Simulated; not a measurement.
# Ge4Fe6Li, a composed functional: a self-consistent calculation at fixed positions

Program: an electronic-structure code (development build), plane waves with its own PAW datasets. The cell is strained, with displaced atoms. It was generated, and needn't be a real material.

## Input

Lengths are in Å, energies in eV and positions fractional. Keys for the starting density, mixing and convergence are left out.

```yaml
crystal:
  lattice:
    - [0.012059, 5.129685, -0.04876]
    - [4.44537, -2.554398, 0.002645]
    - [2.996571, 0.070292, -6.758186]
  atoms:
    - { symbol: Ge, position: [0.386169, 0.730784, 0.492629] }
    - { symbol: Ge, position: [0.68151, 0.312605, 0.461301] }
    - { symbol: Ge, position: [0.098017, 0.221356, 0.889115] }
    - { symbol: Ge, position: [0.859972, 0.74221, 0.12356] }
    - { symbol: Fe, position: [0.410109, 0.818457, 0.189187] }
    - { symbol: Fe, position: [0.610023, 0.201235, 0.823033] }
    - { symbol: Li, position: [0.001381, 0.006635, 0.493707] }
    - { symbol: Fe, position: [0.60095, 0.695763, 0.82037] }
    - { symbol: Fe, position: [0.89642, 0.317929, 0.185395] }
    - { symbol: Fe, position: [0.367887, 0.246969, 0.231769] }
    - { symbol: Fe, position: [0.101456, 0.690955, 0.814333] }
kpoints:
  mp_grid: { grid: [4, 5, 3], shift: [0.5, 0.5, 0.0] }
magnetization:
  spin_polarized: false
scf:
  occupations: { method: gaussian, width: 0.0125 }
  lower_state_search: "off"
hamiltonian:
  pseudopotentials: { kind: paw }
  xc: { exchange: { slater: 0.11, pbe: 0.89 }, correlation: pbe }
basis:
  ecutwfc: 420
```

## Result

- Free energy: -44150.4213 eV per cell, -4013.6747 eV per atom (its zero depends on the PAW datasets)
- Energy extrapolated to zero smearing: -44150.4198 eV per cell
- Valence electrons: 155
- k-points at the start of the run: 30
- Spin: not polarised

Electrons near each atom are the smooth valence density's integral over a sphere (radii in Å: Ge 1.40, Fe 1.40, Li 1.40). The spheres may overlap, only waves up to 11 Å⁻¹ are summed, and the values aren't ionic charges.

| Atom | Electrons |
|---|---|
| Ge 1 | 13.17 |
| Ge 2 | 13.21 |
| Ge 3 | 13.45 |
| Ge 4 | 13.68 |
| Fe 5 | 15.96 |
| Fe 6 | 15.69 |
| Li 7 | 3.17 |
| Fe 8 | 15.70 |
| Fe 9 | 16.12 |
| Fe 10 | 15.84 |
| Fe 11 | 15.80 |

Long-wave Fourier components of the smooth valence density, as its integral over the cell times exp(-iG·r), in electrons:

| h k l | d, Å | Re | Im |
|---|---|---|---|
| 0 0 1 | 6.743 | 23.0 | -6.35 |
| 0 1 1 | 4.356 | -9.28 | -1.13 |
| 1 -1 0 | 4.343 | -20.3 | -1.04 |
| 1 0 0 | 4.330 | -14.7 | 4.65 |
| 1 0 1 | 4.107 | 12.9 | 4.98 |
| 0 1 0 | 4.061 | -6.99 | -0.26 |
| 1 -1 -1 | 4.045 | 13.4 | -1.91 |
| 0 0 2 | 3.371 | -29.4 | 13.7 |
| 0 1 2 | 3.356 | 13.3 | 0.73 |
| 1 -1 1 | 3.354 | 8.16 | 2.88 |
| 1 0 -1 | 3.308 | 19.2 | -0.75 |
| 1 0 2 | 3.026 | 8.11 | -2.04 |
| 0 1 -1 | 2.980 | 11.9 | 3.38 |
| 1 -1 -2 | 2.972 | 4.35 | 5.16 |

This state isn't known to be the ground state.
